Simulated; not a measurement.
# CuF3Rb, PBEsol +U: a self-consistent calculation at fixed positions

Program: an electronic-structure code (development build), plane waves with its own PAW datasets. The cell is a known structure type with other elements put in, at an estimated volume. It was generated, and needn't be a real material.

## Input

Lengths are in Å, energies in eV and positions fractional. Keys for the starting density, mixing and convergence are left out.

```yaml
crystal:
  lattice:
    - [4.16626498, 0.0, 0.0]
    - [0.0, 4.16626498, 0.0]
    - [0.0, 0.0, 4.16626498]
  atoms:
    - { symbol: Cu, position: [0.0, 0.0, 0.0], spin: 1.0 }
    - { symbol: F, position: [0.5, 0.0, 0.0] }
    - { symbol: F, position: [0.0, 0.5, 0.0] }
    - { symbol: F, position: [0.0, 0.0, 0.5] }
    - { symbol: Rb, position: [0.5, 0.5, 0.5] }
kpoints:
  mp_grid: { grid: [4, 4, 4], shift: [0.5, 0.5, 0.5] }
magnetization:
  spin_polarized: true
scf:
  occupations: { method: fermi_dirac }
hamiltonian:
  pseudopotentials: { kind: paw }
  xc: pbesol
  hubbard:
    projectors: all-electron-ortho-atomic
    sites: [{ species: Cu, l: d, u_eff: 3.65 }]
basis:
  ecutwfc: 420
```

## Result

- Free energy: -12208.0761 eV per cell, -2441.6152 eV per atom (its zero depends on the PAW datasets)
- Energy extrapolated to zero smearing: -12208.0615 eV per cell
- Valence electrons: 49
- k-points at the start of the run: 32 (the crystal's symmetry wasn't imposed)
- Spin: collinear
- Total spin moment of the cell: about 1.0 μB

Electrons near each atom are the smooth valence density's integral over a sphere (radii in Å: Cu 1.40, F 0.96, Rb 1.40). The spheres may overlap, only waves up to 11 Å⁻¹ are summed, and the values aren't ionic charges. The spin moments are the program's own, from other spheres that don't overlap.

| Atom | Electrons | Spin moment, μB |
|---|---|---|
| Cu 1 | 18.43 | 0.69 |
| F 2 | 6.66 | 0.10 |
| F 3 | 6.66 | 0.11 |
| F 4 | 6.66 | 0.10 |
| Rb 5 | 7.40 | 0.00 |

Eigenvalues of the Hubbard occupation matrices (spin up; spin down):

- Cu 1 3d: 0.99 0.99 1.00 1.00 1.00; 0.55 0.79 1.00 1.00 1.00

Long-wave Fourier components of the smooth valence density, as its integral over the cell times exp(-iG·r), in electrons:

| h k l | d, Å | Re | Im |
|---|---|---|---|
| 0 0 1 | 4.166 | 16.5 | 0.00 |
| 0 1 0 | 4.166 | 16.5 | 0.00 |
| 1 0 0 | 4.166 | 16.5 | 0.00 |
| 0 1 1 | 2.946 | 12.9 | 0.00 |
| 0 1 -1 | 2.946 | 12.9 | 0.00 |
| 1 0 1 | 2.946 | 12.9 | 0.00 |
| 1 0 -1 | 2.946 | 12.9 | 0.00 |
| 1 1 0 | 2.946 | 12.9 | 0.00 |
| 1 -1 0 | 2.946 | 12.9 | 0.00 |
| 1 1 1 | 2.405 | -4.20 | 0.00 |
| 1 1 -1 | 2.405 | -4.20 | 0.00 |
| 1 -1 1 | 2.405 | -4.20 | 0.00 |
| 1 -1 -1 | 2.405 | -4.20 | 0.00 |
| 0 0 2 | 2.083 | 26.2 | 0.00 |

This state isn't known to be the ground state.
